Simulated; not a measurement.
# GaO2, a composed functional: a self-consistent calculation at fixed positions

Program: an electronic-structure code (development build), plane waves with its own PAW datasets. The system is an isolated atom, molecule or cluster in a periodic box.

## Input

Lengths are in Å, energies in eV and positions fractional. Keys for the starting density, mixing and convergence are left out.

```yaml
crystal:
  lattice:
    - [9.548012, 0.0, 0.0]
    - [0.0, 8.854767, 0.0]
    - [0.0, 0.0, 9.64782]
  atoms:
    - { symbol: Ga, position: [0.488451259, 0.565314258, 0.527138845], spin: 0.3333 }
    - { symbol: O, position: [0.560022134, 0.550597006, 0.406650545], spin: 0.3333 }
    - { symbol: O, position: [0.439977866, 0.434685742, 0.593349455], spin: 0.3333 }
kpoints:
  mp_grid: { grid: [1, 1, 1], shift: [0.0, 0.0, 0.0] }
magnetization:
  spin_polarized: true
scf:
  occupations: { method: fermi_dirac }
hamiltonian:
  pseudopotentials: { kind: paw }
  xc: { exchange: r2scan, correlation: pbe }
basis:
  ecutwfc: 500
```

## Result

- Free energy: -4914.0000 eV per cell, -1638.0000 eV per atom (its zero depends on the PAW datasets)
- Energy extrapolated to zero smearing: -4913.9999 eV per cell
- Valence electrons: 25
- k-points at the start of the run: 1
- Spin: collinear
- Total spin moment of the cell: about 1.0 μB

Electrons near each atom are the smooth valence density's integral over a sphere (radii in Å: Ga 1.40, O 0.95). The spheres may overlap, only waves up to 11 Å⁻¹ are summed, and the values aren't ionic charges. The spin moments are the program's own, from other spheres that don't overlap.

| Atom | Electrons | Spin moment, μB |
|---|---|---|
| Ga 1 | 16.42 | 0.07 |
| O 2 | 6.07 | 0.31 |
| O 3 | 5.95 | 0.36 |

Long-wave Fourier components of the smooth valence density, as its integral over the cell times exp(-iG·r), in electrons:

| h k l | d, Å | Re | Im |
|---|---|---|---|
| 0 0 1 | 9.648 | -21.8 | 1.96 |
| 1 0 0 | 9.548 | -23.2 | -0.84 |
| 0 1 0 | 8.855 | -22.2 | 4.07 |
| 1 0 1 | 6.787 | 22.9 | -1.10 |
| 1 0 -1 | 6.787 | 17.7 | 2.68 |
| 0 1 1 | 6.524 | 21.0 | -5.60 |
| 0 1 -1 | 6.524 | 17.8 | -2.33 |
| 1 1 0 | 6.492 | 19.3 | -3.30 |
| 1 -1 0 | 6.492 | 21.8 | 4.65 |
| 1 1 1 | 5.386 | -20.8 | 4.77 |
| 1 1 -1 | 5.386 | -13.4 | 1.67 |
| 1 -1 1 | 5.386 | -20.0 | -2.90 |
| 1 -1 -1 | 5.386 | -18.1 | -6.14 |
| 0 0 2 | 4.824 | 14.3 | -3.51 |

This state isn't known to be the ground state.
